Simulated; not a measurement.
# Lu4Se8Mg2, r2SCAN: a self-consistent calculation at fixed positions

Program: an electronic-structure code (development build), plane waves with its own PAW datasets. The cell is a known structure type with other elements put in, at an estimated volume. It was generated, and needn't be a real material.

## Input

Lengths are in Å, energies in eV and positions fractional. Keys for the starting density, mixing and convergence are left out.

```yaml
crystal:
  lattice:
    - [0.0, 5.719446, 5.719446]
    - [5.719446, 0.0, 5.719446]
    - [5.719446, 5.719446, 0.0]
  atoms:
    - { symbol: Lu, position: [0.625, 0.625, 0.625] }
    - { symbol: Lu, position: [0.125, 0.625, 0.625] }
    - { symbol: Lu, position: [0.625, 0.625, 0.125] }
    - { symbol: Lu, position: [0.625, 0.125, 0.625] }
    - { symbol: Se, position: [0.374, 0.374, 0.374] }
    - { symbol: Se, position: [0.372, 0.876, 0.876] }
    - { symbol: Se, position: [0.374, 0.374, 0.878] }
    - { symbol: Se, position: [0.876, 0.372, 0.876] }
    - { symbol: Se, position: [0.878, 0.374, 0.374] }
    - { symbol: Se, position: [0.876, 0.876, 0.876] }
    - { symbol: Se, position: [0.374, 0.878, 0.374] }
    - { symbol: Se, position: [0.876, 0.876, 0.372] }
    - { symbol: Mg, position: [0.0, 0.0, 0.0] }
    - { symbol: Mg, position: [0.25, 0.25, 0.25] }
kpoints:
  mp_grid: { grid: [3, 3, 3], shift: [0.0, 0.0, 0.0] }
magnetization:
  spin_polarized: false
scf:
  occupations: { method: fermi_dirac }
  lower_state_search: "off"
hamiltonian:
  pseudopotentials: { kind: paw }
  xc: r2scan
basis:
  ecutwfc: 500
```

## Result

- Free energy: -106678.8071 eV per cell, -7619.9148 eV per atom (its zero depends on the PAW datasets)
- Energy extrapolated to zero smearing: -106678.8071 eV per cell
- Valence electrons: 248
- k-points at the start of the run: 4
- Spin: not polarised

Electrons near each atom are the smooth valence density's integral over a sphere (radii in Å: Lu 1.40, Se 1.40, Mg 1.40). The spheres may overlap, only waves up to 11 Å⁻¹ are summed, and the values aren't ionic charges.

| Atom | Electrons |
|---|---|
| Lu 1 | 22.67 |
| Lu 2 | 22.67 |
| Lu 3 | 22.67 |
| Lu 4 | 22.67 |
| Se 5 | 15.19 |
| Se 6 | 15.19 |
| Se 7 | 15.19 |
| Se 8 | 15.19 |
| Se 9 | 15.19 |
| Se 10 | 15.19 |
| Se 11 | 15.19 |
| Se 12 | 15.19 |
| Mg 13 | 9.13 |
| Mg 14 | 9.13 |

Long-wave Fourier components of the smooth valence density, as its integral over the cell times exp(-iG·r), in electrons:

| h k l | d, Å | Re | Im |
|---|---|---|---|
| 0 0 1 | 6.604 | -22.1 | 22.1 |
| 0 1 0 | 6.604 | -22.1 | 22.1 |
| 1 0 0 | 6.604 | -22.1 | 22.1 |
| 1 1 1 | 6.604 | -22.1 | -22.1 |
| 0 1 -1 | 4.044 | 15.6 | 0.00 |
| 1 0 -1 | 4.044 | 15.6 | 0.00 |
| 1 1 2 | 4.044 | 15.6 | 0.00 |
| 1 -1 0 | 4.044 | 15.6 | 0.00 |
| 1 2 1 | 4.044 | 15.6 | 0.00 |
| 2 1 1 | 4.044 | 15.6 | 0.00 |
| 0 1 2 | 3.449 | 33.7 | 33.7 |
| 0 2 1 | 3.449 | 33.7 | 33.7 |
| 1 0 2 | 3.449 | 33.7 | 33.7 |
| 1 1 -1 | 3.449 | 33.7 | -33.7 |

This state isn't known to be the ground state.
